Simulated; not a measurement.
# O2Cm, PBE: a self-consistent calculation at fixed positions

Program: an electronic-structure code (development build), plane waves with its own PAW datasets. The cell is a crystal's, with a point defect. It was generated, and needn't be a real material.

## Input

Lengths are in Å, energies in eV and positions fractional. Keys for the starting density, mixing and convergence are left out.

```yaml
crystal:
  lattice:
    - [-0.045704, 2.641385, 2.793066]
    - [2.694492, 0.000422, 2.74694]
    - [2.680675, 2.581443, 0.014238]
  atoms:
    - { symbol: O, position: [0.974303, 0.016353, 0.017233] }
    - { symbol: Cm, position: [0.234983, 0.249957, 0.267575] }
    - { symbol: O, position: [0.802081, 0.731521, 0.733309] }
kpoints:
  mp_grid: { grid: [6, 6, 6], shift: [0.0, 0.0, 0.5] }
magnetization:
  spin_polarized: false
scf:
  occupations: { method: fermi_dirac }
  lower_state_search: "off"
hamiltonian:
  pseudopotentials: { kind: paw }
  xc: pbe
basis:
  ecutwfc: 420
```

## Result

- Free energy: -17326.4081 eV per cell, -5775.4694 eV per atom (its zero depends on the PAW datasets)
- Energy extrapolated to zero smearing: -17326.1546 eV per cell
- Valence electrons: 30
- k-points at the start of the run: 108
- Spin: not polarised

Electrons near each atom are the smooth valence density's integral over a sphere (radii in Å: O 0.95, Cm 1.40). The spheres may overlap, only waves up to 11 Å⁻¹ are summed, and the values aren't ionic charges.

| Atom | Electrons |
|---|---|
| O 1 | 5.64 |
| Cm 2 | 15.45 |
| O 3 | 5.49 |

Long-wave Fourier components of the smooth valence density, as the integral over the cell of the density times exp(-iG·r), in electrons:

| h k l | d, Å | Re | Im |
|---|---|---|---|
| 1 0 0 | 3.168 | 7.04 | -4.96 |
| 0 1 0 | 3.097 | 4.05 | -5.84 |
| 1 1 1 | 3.097 | 4.26 | 5.14 |
| 0 0 1 | 3.073 | 3.00 | -5.74 |
| 1 1 0 | 2.762 | -8.64 | 0.28 |
| 0 1 1 | 2.710 | -8.51 | -0.81 |
| 1 0 1 | 2.610 | -8.09 | 1.22 |
| 1 0 -1 | 1.945 | 10.4 | 0.61 |
| 1 2 1 | 1.924 | 10.6 | -0.48 |
| 2 1 1 | 1.919 | 10.3 | -0.47 |
| 1 -1 0 | 1.901 | 10.0 | 0.00 |
| 0 1 -1 | 1.876 | 10.2 | 0.57 |
| 1 1 2 | 1.859 | 9.95 | -1.01 |
| 2 1 0 | 1.673 | 0.36 | 2.21 |

This state isn't known to be the ground state. Spin polarisation was switched off, and a magnetic state may lie much lower.
